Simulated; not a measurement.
# Ba4As4Zn2, PBE0: a self-consistent calculation at fixed positions

Program: an electronic-structure code (development build), plane waves with its own PAW datasets. The cell is strained, with displaced atoms. It was generated, and needn't be a real material.

## Input

Lengths are in Å, energies in eV and positions fractional. Keys for the starting density, mixing and convergence are left out.

```yaml
crystal:
  lattice:
    - [0.072894, -0.035159, 6.369423]
    - [6.678083, -3.621552, 3.277857]
    - [6.373982, 3.171141, -3.128536]
  atoms:
    - { symbol: Ba, position: [0.308504, 0.067628, 0.665297] }
    - { symbol: Ba, position: [0.701091, 0.946662, 0.338423] }
    - { symbol: Ba, position: [0.204054, 0.678266, 0.050634] }
    - { symbol: Ba, position: [0.816074, 0.337841, 0.937582] }
    - { symbol: As, position: [0.305059, 0.80661, 0.420614] }
    - { symbol: As, position: [0.724903, 0.170396, 0.611616] }
    - { symbol: As, position: [0.189148, 0.396686, 0.805189] }
    - { symbol: As, position: [0.803128, 0.58835, 0.187381] }
    - { symbol: Zn, position: [0.262992, 0.497642, 0.509151] }
    - { symbol: Zn, position: [0.74992, 0.4968, 0.505306] }
kpoints:
  mp_grid: { grid: [2, 2, 2], shift: [0, 0, 0] }
magnetization:
  spin_polarized: false
scf:
  occupations: { method: methfessel_paxton, width: 0.0127 }
hamiltonian:
  pseudopotentials: { kind: paw }
  xc: pbe0
basis:
  ecutwfc: 420
```

## Result

The hybrid ran on the mesh above. Its free energy and density were then corrected to a 4×3×3 mesh, by adding the change that a PBE run showed between the two meshes.

- Free energy: -49890.2549 eV per cell, -4989.0255 eV per atom (its zero depends on the PAW datasets)
- Valence electrons: 124
- k-points at the start of the run: 8
- Spin: not polarised

Electrons near each atom are the smooth valence density's integral over a sphere (radii in Å: Ba 1.40, As 1.40, Zn 1.40). The spheres may overlap, only waves up to 11 Å⁻¹ are summed, and the values aren't ionic charges.

| Atom | Electrons |
|---|---|
| Ba 1 | 7.41 |
| Ba 2 | 7.37 |
| Ba 3 | 7.40 |
| Ba 4 | 7.42 |
| As 5 | 14.17 |
| As 6 | 14.19 |
| As 7 | 14.27 |
| As 8 | 14.19 |
| Zn 9 | 11.41 |
| Zn 10 | 11.50 |

Long-wave Fourier components of the smooth valence density, as the integral over the cell of the density times exp(-iG·r), in electrons:

| h k l | d, Å | Re | Im |
|---|---|---|---|
| 0 1 1 | 6.513 | 28.3 | -0.09 |
| 0 1 0 | 6.165 | -26.3 | -0.88 |
| 0 0 1 | 5.829 | -27.8 | 4.07 |
| 1 1 0 | 5.772 | -0.16 | -2.45 |
| 1 0 -1 | 5.671 | 0.94 | -0.60 |
| 1 1 -1 | 4.653 | -1.35 | -0.72 |
| 1 0 0 | 4.608 | 1.91 | 0.71 |
| 1 2 0 | 3.905 | 25.1 | 6.56 |
| 1 -1 -1 | 3.817 | 25.7 | -2.18 |
| 0 2 1 | 3.771 | -18.8 | -0.54 |
| 1 1 1 | 3.709 | -25.2 | -0.41 |
| 1 0 -2 | 3.677 | -25.9 | -3.22 |
| 1 2 1 | 3.625 | -1.51 | 1.66 |
| 1 -1 -2 | 3.551 | -0.54 | -0.20 |

This state isn't known to be the ground state.
